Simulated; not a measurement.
# CoO2H, a composed functional: a self-consistent calculation at fixed positions

Program: an electronic-structure code (development build), plane waves with its own PAW datasets. The cell is strained, with displaced atoms. It was generated, and needn't be a real material.

## Input

Lengths are in Å, energies in eV and positions fractional. Keys for the starting density, mixing and convergence are left out.

```yaml
crystal:
  lattice:
    - [2.92144, 0.120955, -0.008083]
    - [-1.35597, 2.339292, -0.058894]
    - [-1.43841, 0.626102, 4.5398]
  atoms:
    - { symbol: Co, position: [0.96042, 0.961961, 0.99304] }
    - { symbol: O, position: [0.396227, 0.59581, 0.217368] }
    - { symbol: O, position: [0.601323, 0.411816, 0.769738] }
    - { symbol: H, position: [0.486288, 0.497061, 0.485896] }
kpoints:
  mp_grid: { grid: [5, 5, 3], shift: [0, 0, 0] }
magnetization:
  spin_polarized: false
scf:
  occupations: { method: gaussian, width: 0.0463 }
hamiltonian:
  pseudopotentials: { kind: paw }
  xc:
    exchange: pbe
    correlation: pbe
    exx: { coeff: 0.309, omega: 0.175 }
basis:
  ecutwfc: 420
```

## Result

The hybrid ran on the mesh above. Its free energy and density were then corrected to a 7×7×4 mesh, by adding the change that a PBE run showed between the two meshes.

- Free energy: -6273.5548 eV per cell, -1568.3887 eV per atom (its zero depends on the PAW datasets)
- Valence electrons: 30
- k-points at the start of the run: 38
- Spin: not polarised

Electrons near each atom are the smooth valence density's integral over a sphere (radii in Å: Co 1.39, O 0.95, H 0.66). The spheres may overlap, only waves up to 11 Å⁻¹ are summed, and the values aren't ionic charges.

| Atom | Electrons |
|---|---|
| Co 1 | 17.82 |
| O 2 | 5.81 |
| O 3 | 5.83 |
| H 4 | 0.72 |

Long-wave Fourier components of the smooth valence density, as the integral over the cell of the density times exp(-iG·r), in electrons:

| h k l | d, Å | Re | Im |
|---|---|---|---|
| 0 0 1 | 4.552 | 15.5 | 0.64 |
| 1 0 0 | 2.529 | 4.24 | 2.71 |
| 1 0 -1 | 2.443 | 14.8 | 2.14 |
| 0 1 0 | 2.376 | 3.94 | 2.71 |
| 1 -1 -1 | 2.354 | 4.00 | -0.30 |
| 1 -1 0 | 2.281 | 13.3 | 0.20 |
| 0 0 2 | 2.276 | 4.12 | 0.43 |
| 0 1 1 | 2.222 | 13.1 | 2.94 |
| 1 0 1 | 2.034 | 5.08 | 2.65 |
| 0 1 -1 | 2.007 | 5.60 | 2.13 |
| 1 -1 -2 | 1.942 | 5.95 | -0.57 |
| 1 0 -2 | 1.907 | 14.1 | 1.13 |
| 1 -1 1 | 1.824 | 13.6 | 0.80 |
| 0 1 2 | 1.756 | 12.5 | 2.93 |

This state isn't known to be the ground state. Spin polarisation was switched off, and a magnetic state may lie much lower.
